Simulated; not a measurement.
# Cr2N4Cl4, PBE +U: a self-consistent calculation at fixed positions

Program: an electronic-structure code (development build), plane waves with its own PAW datasets. The cell is a known structure type with other elements put in, at an estimated volume. It was generated, and needn't be a real material.

## Input

Lengths are in Å, energies in eV and positions fractional. Keys for the starting density, mixing and convergence are left out.

```yaml
crystal:
  lattice:
    - [3.927775, 3.98097, 0.0]
    - [7.85555, -7.96194, 0.0]
    - [0.0, 0.0, -3.803175]
  atoms:
    - { symbol: Cr, position: [0.0, 0.0, 0.0], spin: 3.0 }
    - { symbol: Cr, position: [0.0, 0.5, 0.0], spin: -3.0 }
    - { symbol: "N", position: [0.25, 0.375, 0.0] }
    - { symbol: "N", position: [0.25, 0.875, 0.0] }
    - { symbol: "N", position: [0.75, 0.125, 0.0] }
    - { symbol: "N", position: [0.75, 0.625, 0.0] }
    - { symbol: Cl, position: [0.226, 0.113, 0.5] }
    - { symbol: Cl, position: [0.226, 0.613, 0.5] }
    - { symbol: Cl, position: [0.774, 0.387, 0.5] }
    - { symbol: Cl, position: [0.774, 0.887, 0.5] }
kpoints:
  mp_grid: { grid: [3, 2, 5], shift: [0.0, 0.5, 0.0] }
magnetization:
  spin_polarized: true
  magnetic_field: -3.91
scf:
  occupations: { method: fermi_dirac }
hamiltonian:
  pseudopotentials: { kind: paw }
  xc: pbe
  hubbard:
    projectors: all-electron-ortho-atomic
    sites: [{ species: Cr, l: d, u: 7.27, j: 0.51 }]
basis:
  ecutwfc: 420
```

## Result

- Free energy: -12591.5476 eV per cell, -1259.1548 eV per atom (its zero depends on the PAW datasets)
- Energy extrapolated to zero smearing: -12591.5471 eV per cell
- Valence electrons: 76
- k-points at the start of the run: 9
- Spin: collinear
- Total spin moment of the cell: about 0.0 μB

Electrons near each atom are the smooth valence density's integral over a sphere (radii in Å: Cr 1.40, N 1.02, Cl 1.28). The spheres may overlap, only waves up to 11 Å⁻¹ are summed, and the values aren't ionic charges. The spin moments are the program's own, from other spheres that don't overlap.

| Atom | Electrons | Spin moment, μB |
|---|---|---|
| Cr 1 | 13.13 | 2.76 |
| Cr 2 | 13.13 | -2.76 |
| N 3 | 4.22 | 1.86 |
| N 4 | 4.22 | -1.86 |
| N 5 | 4.22 | -1.86 |
| N 6 | 4.22 | 1.86 |
| Cl 7 | 6.13 | -0.20 |
| Cl 8 | 6.13 | 0.20 |
| Cl 9 | 6.13 | 0.20 |
| Cl 10 | 6.13 | -0.20 |

Long-wave Fourier components of the smooth valence density, as its integral over the cell times exp(-iG·r), in electrons:

| h k l | d, Å | Re | Im |
|---|---|---|---|
| 0 2 0 | 5.592 | 27.4 | 0.00 |
| 1 0 0 | 5.592 | 27.4 | 0.00 |
| 1 -2 0 | 3.981 | 24.7 | 0.00 |
| 1 2 0 | 3.928 | 18.7 | 0.00 |
| 0 0 1 | 3.803 | 17.6 | 0.00 |
| 0 2 1 | 3.145 | 16.7 | 0.00 |
| 0 2 -1 | 3.145 | 16.7 | 0.00 |
| 1 0 1 | 3.145 | 16.7 | 0.00 |
| 1 0 -1 | 3.145 | 16.7 | 0.00 |
| 0 4 0 | 2.796 | -6.11 | 0.00 |
| 2 0 0 | 2.796 | -6.11 | 0.00 |
| 1 -2 1 | 2.750 | -6.49 | 0.00 |
| 1 -2 -1 | 2.750 | -6.49 | 0.00 |
| 1 2 1 | 2.732 | 40.8 | 0.00 |

This state isn't known to be the ground state.
